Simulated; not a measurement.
# NOSeSnH4, PBE: a self-consistent calculation at fixed positions

Program: an electronic-structure code (development build), plane waves with its own PAW datasets. The system is an isolated atom, molecule or cluster in a periodic box.

## Input

Lengths are in Å, energies in eV and positions fractional. Keys for the starting density, mixing and convergence are left out.

```yaml
crystal:
  lattice:
    - [12.25281, 0.0, 0.0]
    - [0.0, 12.873946, 0.0]
    - [0.0, 0.0, 13.967141]
  atoms:
    - { symbol: "N", position: [0.561113897, 0.585442399, 0.63024322] }
    - { symbol: O, position: [0.587438178, 0.617393443, 0.543631176] }
    - { symbol: Se, position: [0.473365305, 0.610941912, 0.464032048] }
    - { symbol: Sn, position: [0.515964443, 0.450107359, 0.374555716], spin: 1.0 }
    - { symbol: H, position: [0.534333154, 0.50918794, 0.625320825] }
    - { symbol: H, position: [0.503768416, 0.629711265, 0.65829727] }
    - { symbol: H, position: [0.402799203, 0.379010254, 0.34170273] }
    - { symbol: H, position: [0.597200797, 0.370288735, 0.444384429] }
kpoints:
  mp_grid: { grid: [1, 1, 1], shift: [0.0, 0.0, 0.0] }
magnetization:
  spin_polarized: true
scf:
  occupations: { method: fermi_dirac }
hamiltonian:
  pseudopotentials: { kind: paw }
  xc: pbe
basis:
  ecutwfc: 420
```

## Result

- Free energy: -12503.4013 eV per cell, -1562.9252 eV per atom (its zero depends on the PAW datasets)
- Energy extrapolated to zero smearing: -12503.3939 eV per cell
- Valence electrons: 45
- k-points at the start of the run: 1
- Spin: collinear
- Total spin moment of the cell: about 1.0 μB

Electrons near each atom are the smooth valence density's integral over a sphere (radii in Å: N 1.02, O 0.95, Se 1.40, Sn 1.40, H 0.66). The spheres may overlap, only waves up to 11 Å⁻¹ are summed, and the values aren't ionic charges. The spin moments are the program's own, from other spheres that don't overlap.

| Atom | Electrons | Spin moment, μB |
|---|---|---|
| N 1 | 5.73 | 0.00 |
| O 2 | 5.96 | 0.00 |
| Se 3 | 15.36 | 0.04 |
| Sn 4 | 12.42 | 0.03 |
| H 5 | 0.94 | 0.00 |
| H 6 | 1.03 | 0.00 |
| H 7 | 0.64 | 0.05 |
| H 8 | 0.64 | 0.04 |

Long-wave Fourier components of the smooth valence density, as its integral over the cell times exp(-iG·r), in electrons:

| h k l | d, Å | Re | Im |
|---|---|---|---|
| 0 0 1 | 13.967 | -36.5 | -7.62 |
| 0 1 0 | 12.874 | -36.3 | 11.7 |
| 1 0 0 | 12.253 | -41.6 | 4.01 |
| 0 1 1 | 9.466 | 24.2 | -4.71 |
| 0 1 -1 | 9.466 | 34.0 | -18.4 |
| 1 0 1 | 9.211 | 31.5 | 4.52 |
| 1 0 -1 | 9.211 | 36.1 | -10.6 |
| 1 1 0 | 8.876 | 32.7 | -14.2 |
| 1 -1 0 | 8.876 | 34.8 | 7.49 |
| 1 1 1 | 7.491 | -20.5 | 4.66 |
| 1 1 -1 | 7.491 | -32.4 | 21.6 |
| 1 -1 1 | 7.491 | -30.3 | -13.3 |
| 1 -1 -1 | 7.491 | -25.0 | -3.16 |
| 0 0 2 | 6.984 | 17.7 | 11.0 |

This state isn't known to be the ground state.
